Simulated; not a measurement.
# Dy2B4C4, r2SCAN: a self-consistent calculation at fixed positions

Program: an electronic-structure code (development build), plane waves with its own PAW datasets. The cell matches entry 1526165 of the Crystallography Open Database, at 0.987 times its volume per atom.

## Input

Lengths are in Å, energies in eV and positions fractional. Keys for the starting density, mixing and convergence are left out.

```yaml
crystal:
  lattice:
    - [5.320948, 0.0, 0.0]
    - [0.0, 5.320948, 0.0]
    - [0.0, 0.0, 3.542055]
  atoms:
    - { symbol: Dy, position: [0.0, 0.0, 0.0] }
    - { symbol: Dy, position: [0.5, 0.5, 0.0] }
    - { symbol: B, position: [0.3633, 0.8633, 0.5] }
    - { symbol: B, position: [0.1367, 0.3633, 0.5] }
    - { symbol: B, position: [0.6367, 0.1367, 0.5] }
    - { symbol: B, position: [0.8633, 0.6367, 0.5] }
    - { symbol: C, position: [0.1636, 0.6636, 0.5] }
    - { symbol: C, position: [0.3364, 0.1636, 0.5] }
    - { symbol: C, position: [0.8364, 0.3364, 0.5] }
    - { symbol: C, position: [0.6636, 0.8364, 0.5] }
kpoints:
  mp_grid: { grid: [4, 4, 5], shift: [0.5, 0.5, 0.5] }
magnetization:
  spin_polarized: false
scf:
  occupations: { method: fermi_dirac }
  lower_state_search: standard
hamiltonian:
  pseudopotentials: { kind: paw }
  xc: r2scan
basis:
  ecutwfc: 500
```

## Result

- Free energy: -22865.2503 eV per cell, -2286.5250 eV per atom (its zero depends on the PAW datasets)
- Energy extrapolated to zero smearing: -22864.9604 eV per cell
- Valence electrons: 68
- k-points at the start of the run: 40 (the crystal's symmetry wasn't imposed)
- Spin: not polarised

Electrons near each atom are the smooth valence density's integral over a sphere (radii in Å: Dy 1.40, B 1.15, C 1.06). The spheres may overlap, only waves up to 11 Å⁻¹ are summed, and the values aren't ionic charges.

| Atom | Electrons |
|---|---|
| Dy 1 | 17.99 |
| Dy 2 | 17.99 |
| B 3 | 3.87 |
| B 4 | 3.87 |
| B 5 | 3.87 |
| B 6 | 3.87 |
| C 7 | 4.38 |
| C 8 | 4.38 |
| C 9 | 4.38 |
| C 10 | 4.38 |

Long-wave Fourier components of the smooth valence density, as its integral over the cell times exp(-iG·r), in electrons:

| h k l | d, Å | Re | Im |
|---|---|---|---|
| 1 1 0 | 3.763 | 22.9 | 0.00 |
| 1 -1 0 | 3.763 | 22.9 | 0.00 |
| 0 0 1 | 3.542 | 10.1 | 0.00 |
| 0 2 0 | 2.660 | 18.2 | 0.00 |
| 2 0 0 | 2.660 | 18.2 | 0.00 |
| 1 1 1 | 2.579 | 26.5 | 0.00 |
| 1 1 -1 | 2.579 | 26.5 | 0.00 |
| 1 -1 1 | 2.579 | 26.5 | 0.00 |
| 1 -1 -1 | 2.579 | 26.5 | 0.00 |
| 1 2 0 | 2.380 | -2.88 | 0.00 |
| 1 -2 0 | 2.380 | 2.88 | 0.00 |
| 2 1 0 | 2.380 | 2.88 | 0.00 |
| 2 -1 0 | 2.380 | -2.88 | 0.00 |
| 0 2 1 | 2.127 | 21.9 | 0.00 |

This state isn't known to be the ground state.
